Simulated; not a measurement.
# Si4Cu4Er4, PBE: a self-consistent calculation at fixed positions

Program: an electronic-structure code (development build), plane waves with its own PAW datasets. The cell is strained, with displaced atoms. It was generated, and needn't be a real material.

## Input

Lengths are in Å, energies in eV and positions fractional. Keys for the starting density, mixing and convergence are left out.

```yaml
crystal:
  lattice:
    - [6.195893, 3.612576, -0.059345]
    - [-2.075454, 3.630167, -0.039993]
    - [-0.017105, -0.091509, 7.24711]
  atoms:
    - { symbol: Si, position: [0.162706, 0.519761, 0.729656] }
    - { symbol: Si, position: [0.649253, 0.978724, 0.736264] }
    - { symbol: Si, position: [0.325635, 0.999646, 0.239982] }
    - { symbol: Si, position: [0.838103, 0.534818, 0.261611] }
    - { symbol: Cu, position: [0.178328, 0.504181, 0.241517] }
    - { symbol: Cu, position: [0.695045, 0.968562, 0.244076] }
    - { symbol: Cu, position: [0.326227, 0.991827, 0.752517] }
    - { symbol: Cu, position: [0.829133, 0.508515, 0.775012] }
    - { symbol: Er, position: [0.985872, 0.021905, 0.009271] }
    - { symbol: Er, position: [0.49383, 0.446681, 0.999587] }
    - { symbol: Er, position: [0.005261, 0.009606, 0.550099] }
    - { symbol: Er, position: [0.484087, 0.495894, 0.486082] }
kpoints:
  mp_grid: { grid: [3, 4, 3], shift: [0.0, 0.5, 0.0] }
magnetization:
  spin_polarized: false
scf:
  occupations: { method: fermi_dirac }
  lower_state_search: "off"
hamiltonian:
  pseudopotentials: { kind: paw }
  xc: pbe
basis:
  ecutwfc: 420
```

## Result

- Free energy: -77393.4630 eV per cell, -6449.4552 eV per atom (its zero depends on the PAW datasets)
- Energy extrapolated to zero smearing: -77392.3487 eV per cell
- Valence electrons: 180
- k-points at the start of the run: 18
- Spin: not polarised

Electrons near each atom are the smooth valence density's integral over a sphere (radii in Å: Si 1.40, Cu 1.40, Er 1.40). The spheres may overlap, only waves up to 11 Å⁻¹ are summed, and the values aren't ionic charges.

| Atom | Electrons |
|---|---|
| Si 1 | 3.57 |
| Si 2 | 3.47 |
| Si 3 | 3.44 |
| Si 4 | 3.61 |
| Cu 5 | 18.82 |
| Cu 6 | 18.83 |
| Cu 7 | 18.88 |
| Cu 8 | 18.74 |
| Er 9 | 20.05 |
| Er 10 | 20.05 |
| Er 11 | 20.12 |
| Er 12 | 20.07 |

Long-wave Fourier components of the smooth valence density, as its integral over the cell times exp(-iG·r), in electrons:

| h k l | d, Å | Re | Im |
|---|---|---|---|
| 0 0 1 | 7.245 | 5.03 | 3.15 |
| 1 0 0 | 7.171 | 2.07 | -1.38 |
| 1 0 -1 | 5.139 | 0.60 | 0.65 |
| 1 0 1 | 5.055 | 2.95 | 9.45 |
| 0 1 0 | 4.181 | 0.53 | -3.13 |
| 0 1 -1 | 3.652 | -2.62 | -12.0 |
| 1 1 0 | 3.625 | 30.3 | 5.81 |
| 0 0 2 | 3.623 | -7.25 | -6.82 |
| 1 -1 0 | 3.599 | 36.1 | 2.01 |
| 0 1 1 | 3.591 | 1.27 | -0.11 |
| 2 0 0 | 3.586 | 21.5 | 9.72 |
| 1 1 -1 | 3.275 | -51.1 | 0.43 |
| 1 0 -2 | 3.255 | 0.28 | 10.8 |
| 2 0 -1 | 3.235 | 39.1 | -3.88 |

This state isn't known to be the ground state.
